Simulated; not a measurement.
# Ba, r2SCAN: a self-consistent calculation at fixed positions

Program: an electronic-structure code (development build), plane waves with its own PAW datasets. The system is an isolated atom, molecule or cluster in a periodic box.

## Input

Lengths are in Å, energies in eV and positions fractional. Keys for the starting density, mixing and convergence are left out.

```yaml
crystal:
  lattice:
    - [11.652271, 0.0, 0.0]
    - [0.0, 8.691563, 0.0]
    - [0.0, 0.0, 8.55003]
  atoms:
    - { symbol: Ba, position: [0.861603, 0.962697, 0.924589] }
kpoints:
  mp_grid: { grid: [1, 1, 1], shift: [0.0, 0.0, 0.0] }
magnetization:
  spin_polarized: false
scf:
  occupations: { method: gaussian, width: 0.0202 }
  lower_state_search: "off"
hamiltonian:
  pseudopotentials: { kind: paw }
  xc: r2scan
basis:
  ecutwfc: 500
```

## Result

- Free energy: -5962.7197 eV per cell, -5962.7197 eV per atom (its zero depends on the PAW datasets)
- Energy extrapolated to zero smearing: -5962.7197 eV per cell
- Valence electrons: 10
- k-points at the start of the run: 1
- Spin: not polarised

Electrons near each atom are the smooth valence density's integral over a sphere (radii in Å: Ba 1.40). The spheres may overlap, only waves up to 11 Å⁻¹ are summed, and the values aren't ionic charges.

| Atom | Electrons |
|---|---|
| Ba 1 | 7.18 |

Long-wave Fourier components of the smooth valence density, as its integral over the cell times exp(-iG·r), in electrons:

| h k l | d, Å | Re | Im |
|---|---|---|---|
| 1 0 0 | 11.652 | 5.79 | 6.86 |
| 0 1 0 | 8.692 | 7.94 | 1.90 |
| 0 0 1 | 8.550 | 7.20 | 3.70 |
| 1 1 0 | 6.967 | 3.37 | 6.69 |
| 1 -1 0 | 6.967 | 6.03 | 4.45 |
| 1 0 1 | 6.893 | 1.68 | 7.25 |
| 1 0 -1 | 6.893 | 6.87 | 2.87 |
| 0 1 1 | 6.095 | 5.26 | 4.50 |
| 0 1 -1 | 6.095 | 6.72 | -1.64 |
| 2 0 0 | 5.826 | -1.16 | 6.81 |
| 1 1 1 | 5.401 | -0.04 | 6.44 |
| 1 1 -1 | 5.401 | 5.20 | 3.79 |
| 1 -1 1 | 5.401 | 2.87 | 5.76 |
| 1 -1 -1 | 5.401 | 6.35 | 1.03 |

This state isn't known to be the ground state.
